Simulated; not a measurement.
# Ge6ZrCo6, PBE: a self-consistent calculation at fixed positions

Program: an electronic-structure code (development build), plane waves with its own PAW datasets. The cell is disordered. It was generated, and needn't be a real material.

## Input

Lengths are in Å, energies in eV and positions fractional. Keys for the starting density, mixing and convergence are left out.

```yaml
crystal:
  lattice:
    - [5.447432, -1.57, -0.183257]
    - [-0.837371, 5.767475, -0.307332]
    - [-1.135231, -2.330154, 6.424702]
  atoms:
    - { symbol: Ge, position: [0.460885, 0.24749, 0.61835] }
    - { symbol: Ge, position: [0.614333, 0.375705, 0.990233] }
    - { symbol: Ge, position: [0.261834, 0.249626, 0.241572] }
    - { symbol: Ge, position: [0.418106, 0.642314, 0.940716] }
    - { symbol: Zr, position: [0.964855, 0.659661, 0.820032] }
    - { symbol: Co, position: [0.848496, 0.862543, 0.195784] }
    - { symbol: Co, position: [0.731738, 0.228822, 0.241651] }
    - { symbol: Co, position: [0.497492, 0.914748, 0.742806] }
    - { symbol: Co, position: [0.43629, 0.867423, 0.321837] }
    - { symbol: Co, position: [0.019122, 0.728035, 0.448866] }
    - { symbol: Co, position: [0.149056, 0.151303, 0.817719] }
    - { symbol: Ge, position: [0.056028, 0.450562, 0.089628] }
    - { symbol: Ge, position: [0.889831, 0.168304, 0.543138] }
kpoints:
  mp_grid: { grid: [4, 4, 3], shift: [0.5, 0.5, 0.5] }
magnetization:
  spin_polarized: false
scf:
  occupations: { method: cold, width: 0.0272 }
  lower_state_search: "off"
hamiltonian:
  pseudopotentials: { kind: paw }
  xc: pbe
basis:
  ecutwfc: 420
```

## Result

- Free energy: -60705.3290 eV per cell, -4669.6407 eV per atom (its zero depends on the PAW datasets)
- Energy extrapolated to zero smearing: -60705.3287 eV per cell
- Valence electrons: 198
- k-points at the start of the run: 24
- Spin: not polarised

Electrons near each atom are the smooth valence density's integral over a sphere (radii in Å: Ge 1.40, Zr 1.40, Co 1.39). The spheres may overlap, only waves up to 11 Å⁻¹ are summed, and the values aren't ionic charges.

| Atom | Electrons |
|---|---|
| Ge 1 | 13.40 |
| Ge 2 | 13.76 |
| Ge 3 | 12.95 |
| Ge 4 | 13.54 |
| Zr 5 | 10.35 |
| Co 6 | 17.10 |
| Co 7 | 16.93 |
| Co 8 | 16.57 |
| Co 9 | 16.99 |
| Co 10 | 16.63 |
| Co 11 | 17.17 |
| Ge 12 | 13.65 |
| Ge 13 | 13.28 |

Long-wave Fourier components of the smooth valence density, as its integral over the cell times exp(-iG·r), in electrons:

| h k l | d, Å | Re | Im |
|---|---|---|---|
| 0 0 1 | 6.206 | 8.51 | -12.7 |
| 0 1 -1 | 4.988 | -30.4 | -4.17 |
| 1 0 0 | 4.963 | -0.72 | -0.13 |
| 0 1 0 | 4.790 | 15.5 | -11.3 |
| 1 -1 0 | 4.764 | -12.7 | -0.86 |
| 1 0 -1 | 4.555 | -24.2 | 10.5 |
| 1 -1 1 | 4.116 | 20.1 | 17.2 |
| 1 -1 -1 | 3.513 | 8.36 | 2.36 |
| 1 0 1 | 3.432 | 10.1 | -13.5 |
| 0 1 -2 | 3.357 | -12.0 | 2.43 |
| 0 1 1 | 3.180 | -21.3 | -1.65 |
| 1 1 -1 | 3.123 | -17.6 | -7.07 |
| 0 0 2 | 3.103 | -24.9 | 4.70 |
| 1 0 -2 | 3.046 | -4.84 | 7.77 |

This state isn't known to be the ground state.
